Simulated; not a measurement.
# MgSr, PBE: a self-consistent calculation at fixed positions

Program: an electronic-structure code (development build), plane waves with its own PAW datasets. The cell is a crystal's, with a point defect. It was generated, and needn't be a real material.

## Input

Lengths are in Å, energies in eV and positions fractional. Keys for the starting density, mixing and convergence are left out.

```yaml
crystal:
  lattice:
    - [3.760218, 0.056298, -0.009633]
    - [0.056298, 3.990468, 0.009248]
    - [-0.009633, 0.009248, 3.74097]
  atoms:
    - { symbol: Mg, position: [0.523486, 0.449555, 0.456467] }
    - { symbol: Sr, position: [0.940402, 0.990264, 0.971222] }
kpoints:
  mp_grid: { grid: [5, 5, 5], shift: [0.0, 0.0, 0.0] }
magnetization:
  spin_polarized: false
scf:
  occupations: { method: fermi_dirac }
  lower_state_search: "off"
hamiltonian:
  pseudopotentials: { kind: paw }
  xc: pbe
basis:
  ecutwfc: 420
```

## Result

- Free energy: -5467.5627 eV per cell, -2733.7814 eV per atom (its zero depends on the PAW datasets)
- Energy extrapolated to zero smearing: -5467.5413 eV per cell
- Valence electrons: 20
- k-points at the start of the run: 63
- Spin: not polarised

Electrons near each atom are the smooth valence density's integral over a sphere (radii in Å: Mg 1.40, Sr 1.40). The spheres may overlap, only waves up to 11 Å⁻¹ are summed, and the values aren't ionic charges.

| Atom | Electrons |
|---|---|
| Mg 1 | 8.99 |
| Sr 2 | 8.14 |

Long-wave Fourier components of the smooth valence density, as its integral over the cell times exp(-iG·r), in electrons:

| h k l | d, Å | Re | Im |
|---|---|---|---|
| 0 1 0 | 3.989 | -1.50 | -2.12 |
| 1 0 0 | 3.759 | -2.32 | 3.27 |
| 0 0 1 | 3.741 | -1.83 | -1.07 |
| 1 1 0 | 2.776 | 10.5 | 2.90 |
| 0 1 1 | 2.736 | 9.58 | 4.75 |
| 0 1 -1 | 2.722 | 10.8 | -0.18 |
| 1 -1 0 | 2.697 | 9.82 | -1.79 |
| 1 0 -1 | 2.659 | 9.97 | -1.98 |
| 1 0 1 | 2.645 | 9.94 | 2.90 |
| 1 1 -1 | 2.230 | -3.12 | 1.40 |
| 1 1 1 | 2.229 | -3.03 | -0.86 |
| 1 -1 -1 | 2.195 | -1.55 | 4.44 |
| 1 -1 1 | 2.180 | -3.36 | 2.51 |
| 0 2 0 | 1.995 | 6.93 | 3.70 |

This state isn't known to be the ground state.
